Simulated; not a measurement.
# InP, PBE: a self-consistent calculation at fixed positions

Program: an electronic-structure code (development build), plane waves with its own PAW datasets. The cell matches entry 9008852 of the Crystallography Open Database, at 0.993 times its volume per atom.

## Input

Lengths are in Å, energies in eV and positions fractional. Keys for the starting density, mixing and convergence are left out.

```yaml
crystal:
  lattice:
    - [0.0, 2.927713, 2.927713]
    - [2.927713, 0.0, 2.927713]
    - [2.927713, 2.927713, 0.0]
  atoms:
    - { symbol: In, position: [0.0, 0.0, 0.0] }
    - { symbol: P, position: [0.25, 0.25, 0.25] }
kpoints:
  mp_grid: { grid: [5, 5, 5], shift: [0.0, 0.0, 0.0] }
magnetization:
  spin_polarized: false
scf:
  occupations: { method: fermi_dirac }
  lower_state_search: "off"
hamiltonian:
  pseudopotentials: { kind: paw }
  xc: pbe
basis:
  ecutwfc: 420
```

## Result

- Free energy: -6353.9446 eV per cell, -3176.9723 eV per atom (its zero depends on the PAW datasets)
- Energy extrapolated to zero smearing: -6353.9443 eV per cell
- Valence electrons: 18
- k-points at the start of the run: 10
- Spin: not polarised

Electrons near each atom are the smooth valence density's integral over a sphere (radii in Å: In 1.40, P 1.39). The spheres may overlap, only waves up to 11 Å⁻¹ are summed, and the values aren't ionic charges.

| Atom | Electrons |
|---|---|
| In 1 | 11.59 |
| P 2 | 4.61 |

Long-wave Fourier components of the smooth valence density, as its integral over the cell times exp(-iG·r), in electrons:

| h k l | d, Å | Re | Im |
|---|---|---|---|
| 0 0 1 | 3.381 | 8.30 | -2.32 |
| 0 1 0 | 3.381 | 8.30 | -2.32 |
| 1 0 0 | 3.381 | 8.30 | -2.32 |
| 1 1 1 | 3.381 | 8.30 | 2.32 |
| 0 1 1 | 2.928 | 5.69 | 0.00 |
| 1 0 1 | 2.928 | 5.69 | 0.00 |
| 1 1 0 | 2.928 | 5.69 | 0.00 |
| 0 1 -1 | 2.070 | 5.39 | 0.00 |
| 1 0 -1 | 2.070 | 5.39 | 0.00 |
| 1 1 2 | 2.070 | 5.39 | 0.00 |
| 1 2 1 | 2.070 | 5.39 | 0.00 |
| 1 -1 0 | 2.070 | 5.39 | 0.00 |
| 2 1 1 | 2.070 | 5.39 | 0.00 |
| 0 1 2 | 1.766 | 3.86 | -0.03 |

This state isn't known to be the ground state.
